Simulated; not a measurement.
# Ag2Mg2P2IrSi3Eu, PBEsol: a self-consistent calculation at fixed positions

Program: an electronic-structure code (development build), plane waves with its own PAW datasets. The cell is a stack of two films. It was generated, and needn't be a real material.

## Input

Lengths are in Å, energies in eV and positions fractional. Keys for the starting density, mixing and convergence are left out.

```yaml
crystal:
  lattice:
    - [4.325706, -0.013723, -0.037357]
    - [-0.013723, 4.336483, 0.00744]
    - [-0.101786, 0.020272, 11.750483]
  atoms:
    - { symbol: Ag, position: [0.469874, 0.276881, 0.194243] }
    - { symbol: Ag, position: [0.967265, 0.76458, 0.458221] }
    - { symbol: Mg, position: [0.466243, 0.761191, 0.069012] }
    - { symbol: Mg, position: [0.965941, 0.271985, 0.324453] }
    - { symbol: P, position: [0.971953, 0.278783, 0.066647] }
    - { symbol: P, position: [0.475154, 0.770686, 0.324537] }
    - { symbol: Ir, position: [0.255734, 0.950251, 0.721777] }
    - { symbol: Si, position: [0.246659, 0.935707, 0.923507] }
    - { symbol: Si, position: [0.755635, 0.947565, 0.63032] }
    - { symbol: Si, position: [0.252697, 0.444239, 0.626159] }
    - { symbol: Eu, position: [0.758622, 0.447314, 0.851075] }
kpoints:
  mp_grid: { grid: [4, 4, 2], shift: [0.5, 0.5, 0.0] }
magnetization:
  spin_polarized: false
scf:
  occupations: { method: fermi_dirac }
  lower_state_search: "off"
hamiltonian:
  pseudopotentials: { kind: paw }
  xc: pbesol
basis:
  ecutwfc: 420
```

## Result

- Free energy: -42670.8732 eV per cell, -3879.1703 eV per atom (its zero depends on the PAW datasets)
- Energy extrapolated to zero smearing: -42670.3914 eV per cell
- Valence electrons: 114
- k-points at the start of the run: 16
- Spin: not polarised

Electrons near each atom are the smooth valence density's integral over a sphere (radii in Å: Ag 1.40, Mg 1.40, P 1.39, Ir 1.40, Si 1.40, Eu 1.40). The spheres may overlap, only waves up to 11 Å⁻¹ are summed, and the values aren't ionic charges.

| Atom | Electrons |
|---|---|
| Ag 1 | 18.30 |
| Ag 2 | 18.22 |
| Mg 3 | 9.33 |
| Mg 4 | 8.94 |
| P 5 | 4.42 |
| P 6 | 4.30 |
| Ir 7 | 16.23 |
| Si 8 | 3.55 |
| Si 9 | 3.43 |
| Si 10 | 3.23 |
| Eu 11 | 14.75 |

Long-wave Fourier components of the smooth valence density, as its integral over the cell times exp(-iG·r), in electrons:

| h k l | d, Å | Re | Im |
|---|---|---|---|
| 0 0 1 | 11.749 | 0.00 | -4.67 |
| 0 0 2 | 5.875 | -14.0 | 3.37 |
| 0 1 0 | 4.336 | 0.78 | 1.10 |
| 1 0 0 | 4.325 | 0.18 | -2.47 |
| 1 0 -1 | 4.082 | -27.8 | -5.91 |
| 0 1 1 | 4.073 | -22.3 | -8.64 |
| 0 1 -1 | 4.064 | 4.31 | -21.0 |
| 1 0 1 | 4.036 | -23.0 | 9.85 |
| 0 0 3 | 3.916 | -11.7 | -14.0 |
| 1 0 -2 | 3.512 | 34.4 | -14.8 |
| 0 1 2 | 3.494 | -6.61 | 15.9 |
| 0 1 -2 | 3.483 | 0.56 | 37.8 |
| 1 0 2 | 3.455 | -1.92 | 33.5 |
| 1 -1 0 | 3.072 | -4.31 | -24.8 |

This state isn't known to be the ground state.
